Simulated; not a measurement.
# FeAs, PBE: a self-consistent calculation at fixed positions

Program: an electronic-structure code (development build), plane waves with its own PAW datasets. The cell is a known structure type with other elements put in, at an estimated volume. It was generated, and needn't be a real material.

## Input

Lengths are in Å, energies in eV and positions fractional. Keys for the starting density, mixing and convergence are left out.

```yaml
crystal:
  lattice:
    - [0.0, 2.80050604, 2.80050604]
    - [2.80050604, 0.0, 2.80050604]
    - [2.80050604, 2.80050604, 0.0]
  atoms:
    - { symbol: Fe, position: [0.0, 0.0, 0.0], spin: 5.0 }
    - { symbol: As, position: [0.25, 0.25, 0.25] }
kpoints:
  mp_grid: { grid: [6, 6, 6], shift: [0.0, 0.0, 0.0] }
magnetization:
  spin_polarized: true
scf:
  occupations: { method: fermi_dirac, width: 0.0446 }
hamiltonian:
  pseudopotentials: { kind: paw }
  xc: pbe
basis:
  ecutwfc: 420
```

## Result

- Free energy: -9335.7191 eV per cell, -4667.8596 eV per atom (its zero depends on the PAW datasets)
- Energy extrapolated to zero smearing: -9335.7025 eV per cell
- Valence electrons: 31
- k-points at the start of the run: 16
- Spin: collinear
- Total spin moment of the cell: about 2.6 μB

Electrons near each atom are the smooth valence density's integral over a sphere (radii in Å: Fe 1.40, As 1.40). The spheres may overlap, only waves up to 11 Å⁻¹ are summed, and the values aren't ionic charges. The spin moments are the program's own, from other spheres that don't overlap.

| Atom | Electrons | Spin moment, μB |
|---|---|---|
| Fe 1 | 15.45 | 2.53 |
| As 2 | 14.15 | -0.09 |

Long-wave Fourier components of the smooth valence density, as the integral over the cell of the density times exp(-iG·r), in electrons:

| h k l | d, Å | Re | Im |
|---|---|---|---|
| 0 0 1 | 3.234 | 11.8 | -10.5 |
| 0 1 0 | 3.234 | 11.8 | -10.5 |
| 1 0 0 | 3.234 | 11.8 | -10.5 |
| 1 1 1 | 3.234 | 11.8 | 10.5 |
| 0 1 1 | 2.800 | 1.34 | 0.00 |
| 1 0 1 | 2.800 | 1.34 | 0.00 |
| 1 1 0 | 2.800 | 1.34 | 0.00 |
| 0 1 -1 | 1.980 | 15.4 | 0.00 |
| 1 0 -1 | 1.980 | 15.4 | 0.00 |
| 1 1 2 | 1.980 | 15.4 | 0.00 |
| 1 2 1 | 1.980 | 15.4 | 0.00 |
| 1 -1 0 | 1.980 | 15.4 | 0.00 |
| 2 1 1 | 1.980 | 15.4 | 0.00 |
| 0 1 2 | 1.689 | 6.97 | 5.87 |

This state isn't known to be the ground state.
